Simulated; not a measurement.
# Li3V2, a composed functional: a self-consistent calculation at fixed positions

Program: an electronic-structure code (development build), plane waves with its own PAW datasets. The cell is a known structure type with other elements put in, at an estimated volume. It was generated, and needn't be a real material.

## Input

Lengths are in Å, energies in eV and positions fractional. Keys for the starting density, mixing and convergence are left out.

```yaml
crystal:
  lattice:
    - [2.123629, 3.678231, 0.0]
    - [-2.123629, 3.678231, 0.0]
    - [-2.123629, 1.226074, 4.504992]
  atoms:
    - { symbol: Li, position: [0.405, 0.19, 0.215] }
    - { symbol: Li, position: [0.595, 0.81, 0.785] }
    - { symbol: Li, position: [0.0, 0.0, 0.0] }
    - { symbol: V, position: [0.8013, 0.3974, 0.4039] }
    - { symbol: V, position: [0.1987, 0.6026, 0.5961] }
kpoints:
  mp_grid: { grid: [3, 3, 2], shift: [0, 0, 0] }
magnetization:
  spin_polarized: false
scf:
  occupations: { method: fermi_dirac }
hamiltonian:
  pseudopotentials: { kind: paw }
  xc:
    exchange: pbe
    correlation: pbe
    exx: { coeff: 0.14, omega: 0.112 }
basis:
  ecutwfc: 420
```

## Result

The hybrid ran on the mesh above. Its free energy and density were then corrected to a 5×6×4 mesh, by adding the change that a PBE run showed between the two meshes.

- Free energy: -6433.3899 eV per cell, -1286.6780 eV per atom (its zero depends on the PAW datasets)
- Valence electrons: 35
- k-points at the start of the run: 8
- Spin: not polarised

Electrons near each atom are the smooth valence density's integral over a sphere (radii in Å: Li 1.40, V 1.40). The spheres may overlap, only waves up to 11 Å⁻¹ are summed, and the values aren't ionic charges.

| Atom | Electrons |
|---|---|
| Li 1 | 3.04 |
| Li 2 | 3.04 |
| Li 3 | 2.99 |
| V 4 | 12.05 |
| V 5 | 12.05 |

Long-wave Fourier components of the smooth valence density, as its integral over the cell times exp(-iG·r), in electrons:

| h k l | d, Å | Re | Im |
|---|---|---|---|
| 0 0 1 | 4.505 | -14.0 | 0.00 |
| 0 1 1 | 3.549 | 4.61 | 0.00 |
| 1 1 0 | 3.549 | 4.61 | 0.00 |
| 1 0 0 | 3.549 | 4.61 | 0.00 |
| 1 0 -1 | 3.231 | -10.4 | 0.00 |
| 1 1 1 | 3.231 | -10.4 | 0.00 |
| 0 1 0 | 3.231 | -10.4 | 0.00 |
| 0 1 2 | 2.488 | 3.06 | 0.00 |
| 1 0 1 | 2.488 | 3.07 | 0.00 |
| 1 1 -1 | 2.488 | 3.06 | 0.00 |
| 0 0 2 | 2.252 | 3.36 | 0.00 |
| 1 0 -2 | 2.178 | 17.2 | 0.00 |
| 1 1 2 | 2.178 | 17.2 | 0.00 |
| 0 1 -1 | 2.178 | 17.2 | 0.00 |

This state isn't known to be the ground state.
